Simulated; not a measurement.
# Pb4As2O6Cl4, LDA: a self-consistent calculation at fixed positions

Program: an electronic-structure code (development build), plane waves with its own PAW datasets. The cell is strained, with displaced atoms. It was generated, and needn't be a real material.

## Input

Lengths are in Å, energies in eV and positions fractional. Keys for the starting density, mixing and convergence are left out.

```yaml
crystal:
  lattice:
    - [6.224205, -0.032261, -0.025809]
    - [-0.027807, 5.435071, 0.062322]
    - [-0.14608, 0.10538, 9.37664]
  atoms:
    - { symbol: Pb, position: [0.30213, 0.238867, 0.432873] }
    - { symbol: Pb, position: [0.73211, 0.75533, 0.556243] }
    - { symbol: Pb, position: [0.520764, 0.26366, 0.83805] }
    - { symbol: Pb, position: [0.488105, 0.733521, 0.174797] }
    - { symbol: As, position: [0.766931, 0.246296, 0.31313] }
    - { symbol: As, position: [0.220127, 0.749183, 0.69554] }
    - { symbol: O, position: [0.741628, 0.255158, 0.113638] }
    - { symbol: O, position: [0.278078, 0.771808, 0.879482] }
    - { symbol: O, position: [0.585222, 0.011061, 0.349689] }
    - { symbol: O, position: [0.408017, 0.518282, 0.651883] }
    - { symbol: O, position: [0.403664, 0.96546, 0.666324] }
    - { symbol: O, position: [0.593613, 0.478594, 0.369519] }
    - { symbol: Cl, position: [0.247257, 0.255707, 0.08957] }
    - { symbol: Cl, position: [0.748085, 0.765836, 0.903083] }
    - { symbol: Cl, position: [0.889089, 0.252577, 0.652253] }
    - { symbol: Cl, position: [0.106712, 0.743813, 0.339109] }
kpoints:
  mp_grid: { grid: [3, 4, 2], shift: [0.5, 0.0, 0.0] }
magnetization:
  spin_polarized: false
scf:
  occupations: { method: fermi_dirac }
  lower_state_search: "off"
hamiltonian:
  pseudopotentials: { kind: paw }
  xc: lda
basis:
  ecutwfc: 420
```

## Result

- Free energy: -63464.1254 eV per cell, -3966.5078 eV per atom (its zero depends on the PAW datasets)
- Energy extrapolated to zero smearing: -63463.9696 eV per cell
- Valence electrons: 150
- k-points at the start of the run: 14
- Spin: not polarised

Electrons near each atom are the smooth valence density's integral over a sphere (radii in Å: Pb 1.40, As 1.40, O 0.95, Cl 1.28). The spheres may overlap, only waves up to 11 Å⁻¹ are summed, and the values aren't ionic charges.

| Atom | Electrons |
|---|---|
| Pb 1 | 11.89 |
| Pb 2 | 11.82 |
| Pb 3 | 11.81 |
| Pb 4 | 11.83 |
| As 5 | 15.25 |
| As 6 | 15.72 |
| O 7 | 5.45 |
| O 8 | 5.53 |
| O 9 | 5.77 |
| O 10 | 5.68 |
| O 11 | 5.78 |
| O 12 | 5.74 |
| Cl 13 | 6.07 |
| Cl 14 | 6.06 |
| Cl 15 | 6.15 |
| Cl 16 | 6.16 |

Long-wave Fourier components of the smooth valence density, as its integral over the cell times exp(-iG·r), in electrons:

| h k l | d, Å | Re | Im |
|---|---|---|---|
| 0 0 1 | 9.374 | -22.6 | 0.06 |
| 1 0 0 | 6.223 | -35.0 | 1.23 |
| 0 1 0 | 5.434 | -0.14 | 0.60 |
| 1 0 -1 | 5.232 | -20.7 | -2.75 |
| 1 0 1 | 5.138 | 15.8 | -0.44 |
| 0 1 1 | 4.748 | -19.6 | -0.13 |
| 0 0 2 | 4.687 | -19.2 | 3.50 |
| 0 1 -1 | 4.656 | 19.0 | -1.26 |
| 1 -1 0 | 4.113 | -13.3 | -2.10 |
| 1 1 0 | 4.073 | 15.7 | 1.21 |
| 1 -1 -1 | 3.809 | -13.9 | 2.70 |
| 1 0 -2 | 3.780 | 14.2 | 7.51 |
| 1 1 1 | 3.741 | -2.85 | 0.01 |
| 1 1 -1 | 3.730 | 13.5 | -2.72 |

This state isn't known to be the ground state.
